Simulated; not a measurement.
# NC5PH6, LDA: a self-consistent calculation at fixed positions

Program: an electronic-structure code (development build), plane waves with its own PAW datasets. The system is an isolated atom, molecule or cluster in a periodic box.

## Input

Lengths are in Å, energies in eV and positions fractional. Keys for the starting density, mixing and convergence are left out.

```yaml
crystal:
  lattice:
    - [15.091853, 0.0, 0.0]
    - [0.0, 14.649953, 0.0]
    - [0.0, 0.0, 17.688626]
  atoms:
    - { symbol: "N", position: [0.563523997, 0.549479632, 0.513457309] }
    - { symbol: C, position: [0.561726258, 0.551666432, 0.438631334] }
    - { symbol: C, position: [0.499279042, 0.5024094, 0.397130392] }
    - { symbol: C, position: [0.438134408, 0.447737845, 0.436938759] }
    - { symbol: C, position: [0.442013061, 0.443651443, 0.516268683] }
    - { symbol: C, position: [0.506572793, 0.49666677, 0.553022296] }
    - { symbol: P, position: [0.510223317, 0.494613879, 0.656792956] }
    - { symbol: H, position: [0.607474795, 0.595634683, 0.408108246] }
    - { symbol: H, position: [0.497240881, 0.505711172, 0.33490067] }
    - { symbol: H, position: [0.392525205, 0.407033939, 0.406753708] }
    - { symbol: H, position: [0.396511424, 0.405020893, 0.545733058] }
    - { symbol: H, position: [0.540788999, 0.404365317, 0.663878247] }
    - { symbol: H, position: [0.592240387, 0.535437884, 0.66509933] }
kpoints:
  mp_grid: { grid: [1, 1, 1], shift: [0.0, 0.0, 0.0] }
magnetization:
  spin_polarized: false
scf:
  occupations: { method: fermi_dirac }
  lower_state_search: "off"
hamiltonian:
  pseudopotentials: { kind: paw }
  xc: lda
basis:
  ecutwfc: 420
```

## Result

- Free energy: -2406.2784 eV per cell, -185.0983 eV per atom (its zero depends on the PAW datasets)
- Energy extrapolated to zero smearing: -2406.2784 eV per cell
- Valence electrons: 36
- k-points at the start of the run: 1
- Spin: not polarised

Electrons near each atom are the smooth valence density's integral over a sphere (radii in Å: N 1.02, C 1.06, P 1.39, H 0.66). The spheres may overlap, only waves up to 11 Å⁻¹ are summed, and the values aren't ionic charges.

| Atom | Electrons |
|---|---|
| N 1 | 5.46 |
| C 2 | 4.86 |
| C 3 | 4.64 |
| C 4 | 4.65 |
| C 5 | 4.71 |
| C 6 | 4.69 |
| P 7 | 5.18 |
| H 8 | 0.87 |
| H 9 | 0.84 |
| H 10 | 0.90 |
| H 11 | 0.93 |
| H 12 | 0.73 |
| H 13 | 0.75 |

Long-wave Fourier components of the smooth valence density, as its integral over the cell times exp(-iG·r), in electrons:

| h k l | d, Å | Re | Im |
|---|---|---|---|
| 0 0 1 | 17.689 | -29.8 | 0.91 |
| 1 0 0 | 15.092 | -33.1 | 1.19 |
| 0 1 0 | 14.650 | -33.5 | -0.78 |
| 1 0 1 | 11.481 | 26.4 | -1.71 |
| 1 0 -1 | 11.481 | 28.1 | 0.22 |
| 0 1 1 | 11.283 | 28.3 | -0.35 |
| 0 1 -1 | 11.283 | 27.1 | 1.43 |
| 1 1 0 | 10.512 | 28.0 | -0.46 |
| 1 -1 0 | 10.512 | 33.7 | -1.91 |
| 1 1 1 | 9.037 | -22.5 | 1.71 |
| 1 1 -1 | 9.037 | -23.0 | -1.15 |
| 1 -1 1 | 9.037 | -26.7 | 1.65 |
| 1 -1 -1 | 9.037 | -29.5 | 0.85 |
| 0 0 2 | 8.844 | 16.2 | 1.23 |

This state isn't known to be the ground state.
